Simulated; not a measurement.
# Br2F6Rb2In2, a composed functional +U: a self-consistent calculation at fixed positions

Program: an electronic-structure code (development build), plane waves with its own PAW datasets. The cell is a known structure type with other elements put in, at an estimated volume. It was generated, and needn't be a real material.

## Input

Lengths are in Å, energies in eV and positions fractional. Keys for the starting density, mixing and convergence are left out.

```yaml
crystal:
  lattice:
    - [7.632641, 0.0, 0.0]
    - [-1.040046, 4.272915, 0.0]
    - [-3.005787, -2.383094, 7.925786]
  atoms:
    - { symbol: Br, position: [0.7687, 0.4343, 0.0704] }
    - { symbol: Br, position: [0.2313, 0.5657, 0.9296] }
    - { symbol: F, position: [0.435, 0.403, 0.32] }
    - { symbol: F, position: [0.565, 0.597, 0.68] }
    - { symbol: Rb, position: [0.6864, 0.0097, 0.3447] }
    - { symbol: Rb, position: [0.3136, 0.9903, 0.6553] }
    - { symbol: In, position: [0.1626, 0.3091, 0.2099] }
    - { symbol: In, position: [0.8374, 0.6909, 0.7901] }
    - { symbol: F, position: [0.125, 0.306, 0.415] }
    - { symbol: F, position: [0.875, 0.694, 0.585] }
    - { symbol: F, position: [0.236, 0.764, 0.301] }
    - { symbol: F, position: [0.764, 0.236, 0.699] }
kpoints:
  mp_grid: { grid: [3, 5, 3], shift: [0.0, 0.0, 0.5] }
magnetization:
  spin_polarized: false
scf:
  occupations: { method: cold, width: 0.075 }
  lower_state_search: "off"
hamiltonian:
  pseudopotentials: { kind: paw }
  xc: { exchange: r2scan, correlation: pbe }
  hubbard:
    projectors: all-electron-ortho-atomic
    sites: [{ species: In, l: d, u_eff: 7.7 }]
basis:
  ecutwfc: 500
```

## Result

- Free energy: -28230.1092 eV per cell, -2352.5091 eV per atom (its zero depends on the PAW datasets)
- Energy extrapolated to zero smearing: -28230.1092 eV per cell
- Valence electrons: 100
- k-points at the start of the run: 23
- Spin: not polarised

Electrons near each atom are the smooth valence density's integral over a sphere (radii in Å: Br 1.40, F 0.96, Rb 1.40, In 1.40). The spheres may overlap, only waves up to 11 Å⁻¹ are summed, and the values aren't ionic charges.

| Atom | Electrons |
|---|---|
| Br 1 | 6.04 |
| Br 2 | 6.04 |
| F 3 | 6.81 |
| F 4 | 6.81 |
| Rb 5 | 7.47 |
| Rb 6 | 7.47 |
| In 7 | 11.95 |
| In 8 | 11.95 |
| F 9 | 6.78 |
| F 10 | 6.78 |
| F 11 | 6.81 |
| F 12 | 6.81 |

Eigenvalues of the Hubbard occupation matrices (for one spin):

- In 7 4d: 1.00 1.00 1.00 1.00 1.00
- In 8 4d: 1.00 1.00 1.00 1.00 1.00

Long-wave Fourier components of the smooth valence density, as its integral over the cell times exp(-iG·r), in electrons:

| h k l | d, Å | Re | Im |
|---|---|---|---|
| 0 0 1 | 7.926 | -13.9 | 0.00 |
| 1 0 0 | 6.789 | 5.51 | 0.00 |
| 1 0 -1 | 6.644 | 28.6 | 0.00 |
| 1 0 1 | 4.361 | -21.0 | 0.00 |
| 1 0 -2 | 4.246 | -3.84 | 0.00 |
| 0 1 -1 | 4.156 | 11.5 | 0.00 |
| 1 -1 0 | 4.147 | 6.60 | 0.00 |
| 0 1 0 | 4.092 | -17.0 | 0.00 |
| 0 0 2 | 3.963 | -26.5 | 0.00 |
| 1 -1 1 | 3.746 | 15.5 | 0.00 |
| 2 0 -1 | 3.707 | 15.9 | 0.00 |
| 1 -1 -1 | 3.607 | -23.5 | 0.00 |
| 2 0 0 | 3.395 | -24.5 | 0.00 |
| 0 1 -2 | 3.373 | 1.94 | 0.00 |

This state isn't known to be the ground state.
